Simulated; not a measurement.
# AgTmO2, PBE +U with spin-orbit coupling: a self-consistent calculation at fixed positions

Program: an electronic-structure code (development build), plane waves with its own PAW datasets. The cell is a known structure type with other elements put in, then strained and with its atoms displaced. It was generated, and needn't be a real material.

## Input

Lengths are in Å, energies in eV and positions fractional. Keys for the starting density, mixing and convergence are left out.

```yaml
crystal:
  lattice:
    - [3.387515, 0.009346, 0.011458]
    - [-1.685664, 2.884053, -0.005356]
    - [-1.670429, 0.959009, 6.095524]
  atoms:
    - { symbol: Ag, position: [0.99882, 0.034086, 0.989438] }
    - { symbol: Tm, position: [0.484249, 0.469022, 0.477537], spin: 2, spin_axis: [-0.26131, 0.15002, 0.95353] }
    - { symbol: O, position: [0.154044, 0.926341, 0.332776] }
    - { symbol: O, position: [0.863201, 0.068693, 0.665586] }
kpoints:
  mp_grid: { grid: [6, 6, 3], shift: [0.0, 0.0, 0.5] }
magnetization:
  noncollinear: true
  spin_orbit: true
scf:
  occupations: { method: fermi_dirac }
hamiltonian:
  pseudopotentials: { kind: paw_fr }
  xc: pbe
  hubbard:
    projectors: all-electron-ortho-atomic
    sites: [{ species: Tm, l: f, u: 6.4, j: 0.58 }]
basis:
  ecutwfc: 420
```

## Result

- Free energy: -21657.3137 eV per cell, -5414.3284 eV per atom (its zero depends on the PAW datasets)
- Energy extrapolated to zero smearing: -21657.3137 eV per cell
- Valence electrons: 54
- k-points at the start of the run: 108
- Spin: spinor wavefunctions
- Total spin moment of the cell: about (0.0, 0.1, 0.1) μB

Electrons near each atom are the smooth valence density's integral over a sphere (radii in Å: Ag 1.40, Tm 1.40, O 0.95). The spheres may overlap, only waves up to 11 Å⁻¹ are summed, and the values aren't ionic charges. The spin moments are the program's own, under a smooth weight round each atom that overlaps its neighbours', so an atom can show some of a neighbour's spin and they needn't add up to the total.

| Atom | Electrons | Spin moment (x, y, z), μB |
|---|---|---|
| Ag 1 | 18.17 | 0.00, 0.00, 0.00 |
| Tm 2 | 21.27 | 0.01, 0.12, 0.12 |
| O 3 | 5.84 | 0.00, 0.02, 0.01 |
| O 4 | 5.74 | 0.00, 0.01, 0.01 |

Eigenvalues of the Hubbard occupation matrices (spin and orbital together):

- Tm 2 4f: 0.01 0.03 1.00 1.00 1.00 1.00 1.00 1.00 1.00 1.00 1.00 1.00 1.00 1.00

Long-wave Fourier components of the smooth valence density, as its integral over the cell times exp(-iG·r), in electrons:

| h k l | d, Å | Re | Im |
|---|---|---|---|
| 0 0 1 | 6.101 | -8.94 | -1.73 |
| 0 0 2 | 3.050 | 23.4 | 6.04 |
| 1 0 0 | 2.895 | 2.43 | -1.73 |
| 1 -1 -1 | 2.876 | 3.76 | 4.98 |
| 0 1 0 | 2.853 | 4.88 | -5.36 |
| 1 0 -1 | 2.785 | 30.1 | -1.52 |
| 1 -1 0 | 2.782 | 28.2 | 1.05 |
| 0 1 1 | 2.755 | 24.9 | 3.10 |
| 1 0 1 | 2.474 | 16.4 | 4.44 |
| 1 -1 -2 | 2.452 | 16.0 | -3.50 |
| 0 1 -1 | 2.442 | 17.4 | -2.26 |
| 1 -1 1 | 2.287 | -10.3 | 2.64 |
| 1 0 -2 | 2.280 | -10.1 | 1.63 |
| 0 1 2 | 2.268 | -7.50 | -6.85 |

This state isn't known to be the ground state. An open f shell has many self-consistent states, and a run often ends in a higher one.
